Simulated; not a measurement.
# Eu8, r2SCAN: a self-consistent calculation at fixed positions

Program: an electronic-structure code (development build), plane waves with its own PAW datasets. The cell is strained, with displaced atoms. It was generated, and needn't be a real material.

## Input

Lengths are in Å, energies in eV and positions fractional. Keys for the starting density, mixing and convergence are left out.

```yaml
crystal:
  lattice:
    - [2.287857, 2.333684, 6.399754]
    - [6.962878, -2.18971, 2.052157]
    - [4.793889, 4.617155, -4.32249]
  atoms:
    - { symbol: Eu, position: [0.050503, 0.959579, 0.997384] }
    - { symbol: Eu, position: [0.986571, 0.039277, 0.516248] }
    - { symbol: Eu, position: [0.981229, 0.492055, 0.277819] }
    - { symbol: Eu, position: [0.11916, 0.442306, 0.756137] }
    - { symbol: Eu, position: [0.508426, 0.549363, 0.033784] }
    - { symbol: Eu, position: [0.528295, 0.464819, 0.516024] }
    - { symbol: Eu, position: [0.525158, 0.992974, 0.282028] }
    - { symbol: Eu, position: [0.511443, 0.921023, 0.785106] }
kpoints:
  mp_grid: { grid: [3, 3, 3], shift: [0.5, 0.0, 0.0] }
magnetization:
  spin_polarized: false
scf:
  occupations: { method: fermi_dirac }
  lower_state_search: standard
hamiltonian:
  pseudopotentials: { kind: paw }
  xc: r2scan
basis:
  ecutwfc: 500
```

## Result

- Free energy: -70178.5347 eV per cell, -8772.3168 eV per atom (its zero depends on the PAW datasets)
- Energy extrapolated to zero smearing: -70177.9126 eV per cell
- Valence electrons: 136
- k-points at the start of the run: 14
- Spin: not polarised

Electrons near each atom are the smooth valence density's integral over a sphere (radii in Å: Eu 1.40). The spheres may overlap, only waves up to 11 Å⁻¹ are summed, and the values aren't ionic charges.

| Atom | Electrons |
|---|---|
| Eu 1 | 14.66 |
| Eu 2 | 14.68 |
| Eu 3 | 14.67 |
| Eu 4 | 14.64 |
| Eu 5 | 14.75 |
| Eu 6 | 14.65 |
| Eu 7 | 14.62 |
| Eu 8 | 14.71 |

Long-wave Fourier components of the smooth valence density, as its integral over the cell times exp(-iG·r), in electrons:

| h k l | d, Å | Re | Im |
|---|---|---|---|
| 0 0 1 | 7.481 | -1.94 | 0.30 |
| 0 1 0 | 6.454 | -0.68 | 3.09 |
| 1 0 0 | 6.266 | -4.33 | -4.83 |
| 1 1 0 | 6.239 | 1.50 | -9.16 |
| 0 1 1 | 5.907 | 2.34 | 17.9 |
| 1 0 -1 | 5.496 | -15.0 | -7.76 |
| 1 1 1 | 4.965 | -0.22 | -2.88 |
| 1 1 -1 | 4.635 | 2.06 | -6.62 |
| 1 0 1 | 4.321 | 8.17 | -7.51 |
| 0 1 -1 | 4.261 | 2.28 | 11.8 |
| 1 -1 -1 | 3.844 | 15.1 | -8.87 |
| 0 1 2 | 3.805 | 1.06 | 8.89 |
| 0 0 2 | 3.740 | 1.27 | 5.20 |
| 1 -1 0 | 3.695 | 4.47 | 13.6 |

This state isn't known to be the ground state.
